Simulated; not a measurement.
# CrS2Sc, B3LYP: a self-consistent calculation at fixed positions

Program: an electronic-structure code (development build), plane waves with its own PAW datasets. The cell is a known structure type with other elements put in, at an estimated volume. It was generated, and needn't be a real material.

## Input

Lengths are in Å, energies in eV and positions fractional. Keys for the starting density, mixing and convergence are left out.

```yaml
crystal:
  lattice:
    - [1.80805129, 3.13163243, 0.0]
    - [-1.80805129, 3.13163243, 0.0]
    - [0.0, 0.0, 6.29888117]
  atoms:
    - { symbol: Cr, position: [0.0, 0.0, 0.0], spin: 3.0 }
    - { symbol: S, position: [0.3333, 0.3334, 0.2247] }
    - { symbol: S, position: [0.6667, 0.6666, 0.7753] }
    - { symbol: Sc, position: [0.0, 0.0, 0.5] }
kpoints:
  mp_grid: { grid: [4, 4, 2], shift: [0, 0, 0] }
magnetization:
  spin_polarized: true
scf:
  occupations: { method: fermi_dirac, width: 0.0956 }
hamiltonian:
  pseudopotentials: { kind: paw }
  xc: b3lyp
basis:
  ecutwfc: 420
```

## Result

The hybrid ran on the mesh above. Its free energy and density were then corrected to a 6×6×3 mesh, by adding the change that a BLYP run showed between the two meshes.

- Free energy: -7343.6084 eV per cell, -1835.9021 eV per atom (its zero depends on the PAW datasets)
- Valence electrons: 37
- Spin: collinear
- Total spin moment of the cell: about 4.0 μB

Electrons near each atom are the smooth valence density's integral over a sphere (radii in Å: Cr 1.40, S 1.32, Sc 1.40). The spheres may overlap, only waves up to 11 Å⁻¹ are summed, and the values aren't ionic charges. The spin moments are the program's own, from other spheres that don't overlap.

| Atom | Electrons | Spin moment, μB |
|---|---|---|
| Cr 1 | 13.22 | 3.54 |
| S 2 | 5.51 | -0.01 |
| S 3 | 5.51 | -0.01 |
| Sc 4 | 9.48 | 0.12 |

Long-wave Fourier components of the smooth valence density, as its integral over the cell times exp(-iG·r), in electrons:

| h k l | d, Å | Re | Im |
|---|---|---|---|
| 0 0 1 | 6.299 | 4.79 | 0.00 |
| 0 0 2 | 3.149 | 10.6 | 0.00 |
| 0 1 0 | 3.132 | 13.3 | 0.00 |
| 1 1 0 | 3.132 | 13.3 | 0.00 |
| 1 0 0 | 3.132 | 13.3 | 0.00 |
| 0 1 1 | 2.804 | -1.32 | 0.00 |
| 0 1 -1 | 2.804 | 6.75 | 0.00 |
| 1 1 1 | 2.804 | 6.79 | 0.00 |
| 1 1 -1 | 2.804 | -1.32 | 0.00 |
| 1 0 1 | 2.804 | -1.32 | 0.00 |
| 1 0 -1 | 2.804 | 6.79 | 0.00 |
| 0 1 2 | 2.221 | 12.7 | 0.00 |
| 0 1 -2 | 2.221 | 13.9 | 0.00 |
| 1 0 2 | 2.221 | 12.7 | 0.00 |

This state isn't known to be the ground state. A hybrid can settle in a wrong state on a partly filled d or f shell, so these values are doubtful.
